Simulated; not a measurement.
# Ag3Er3Ge3, PBE: a self-consistent calculation at fixed positions

Program: an electronic-structure code (development build), plane waves with its own PAW datasets. The cell is strained, with displaced atoms. It was generated, and needn't be a real material.

## Input

Lengths are in Å, energies in eV and positions fractional. Keys for the starting density, mixing and convergence are left out.

```yaml
crystal:
  lattice:
    - [3.591678, 6.440046, 0.093023]
    - [-3.556249, 6.419591, 0.099438]
    - [-0.00379, 0.065643, 4.181525]
  atoms:
    - { symbol: Ag, position: [0.996652, 0.017449, 0.991733] }
    - { symbol: Ag, position: [0.333233, 0.332282, 0.528726] }
    - { symbol: Ag, position: [0.651249, 0.678123, 0.488425] }
    - { symbol: Er, position: [0.60093, 0.399954, 0.009849] }
    - { symbol: Er, position: [0.404081, 0.005389, 0.988032] }
    - { symbol: Er, position: [0.01829, 0.59844, 0.026698] }
    - { symbol: Ge, position: [0.241068, 0.764041, 0.538536] }
    - { symbol: Ge, position: [0.756617, 0.01063, 0.506208] }
    - { symbol: Ge, position: [0.008235, 0.252769, 0.472857] }
kpoints:
  mp_grid: { grid: [3, 3, 4], shift: [0.0, 0.5, 0.0] }
magnetization:
  spin_polarized: false
scf:
  occupations: { method: fermi_dirac }
  lower_state_search: "off"
hamiltonian:
  pseudopotentials: { kind: paw }
  xc: pbe
basis:
  ecutwfc: 420
```

## Result

- Free energy: -71918.2252 eV per cell, -7990.9139 eV per atom (its zero depends on the PAW datasets)
- Energy extrapolated to zero smearing: -71917.3636 eV per cell
- Valence electrons: 165
- k-points at the start of the run: 19
- Spin: not polarised

Electrons near each atom are the smooth valence density's integral over a sphere (radii in Å: Ag 1.40, Er 1.40, Ge 1.40). The spheres may overlap, only waves up to 11 Å⁻¹ are summed, and the values aren't ionic charges.

| Atom | Electrons |
|---|---|
| Ag 1 | 18.28 |
| Ag 2 | 18.21 |
| Ag 3 | 18.16 |
| Er 4 | 20.01 |
| Er 5 | 20.01 |
| Er 6 | 19.99 |
| Ge 7 | 12.88 |
| Ge 8 | 12.85 |
| Ge 9 | 12.87 |

Long-wave Fourier components of the smooth valence density, as its integral over the cell times exp(-iG·r), in electrons:

| h k l | d, Å | Re | Im |
|---|---|---|---|
| 1 1 0 | 6.427 | 1.88 | 0.21 |
| 1 0 0 | 6.262 | 0.03 | -2.93 |
| 0 1 0 | 6.232 | 2.39 | -3.07 |
| 0 0 1 | 4.180 | 3.14 | 0.98 |
| 2 1 0 | 3.684 | 13.6 | 18.1 |
| 1 2 0 | 3.666 | 11.3 | -14.9 |
| 1 -1 0 | 3.574 | 9.41 | -8.84 |
| 1 1 1 | 3.554 | 5.12 | 3.88 |
| 0 1 1 | 3.498 | 5.67 | 2.72 |
| 1 0 1 | 3.498 | 13.2 | -4.72 |
| 1 1 -1 | 3.456 | 10.4 | -1.35 |
| 1 0 -1 | 3.456 | 1.27 | 4.08 |
| 0 1 -1 | 3.445 | 5.78 | -6.71 |
| 2 2 0 | 3.214 | 12.7 | -1.33 |

This state isn't known to be the ground state.
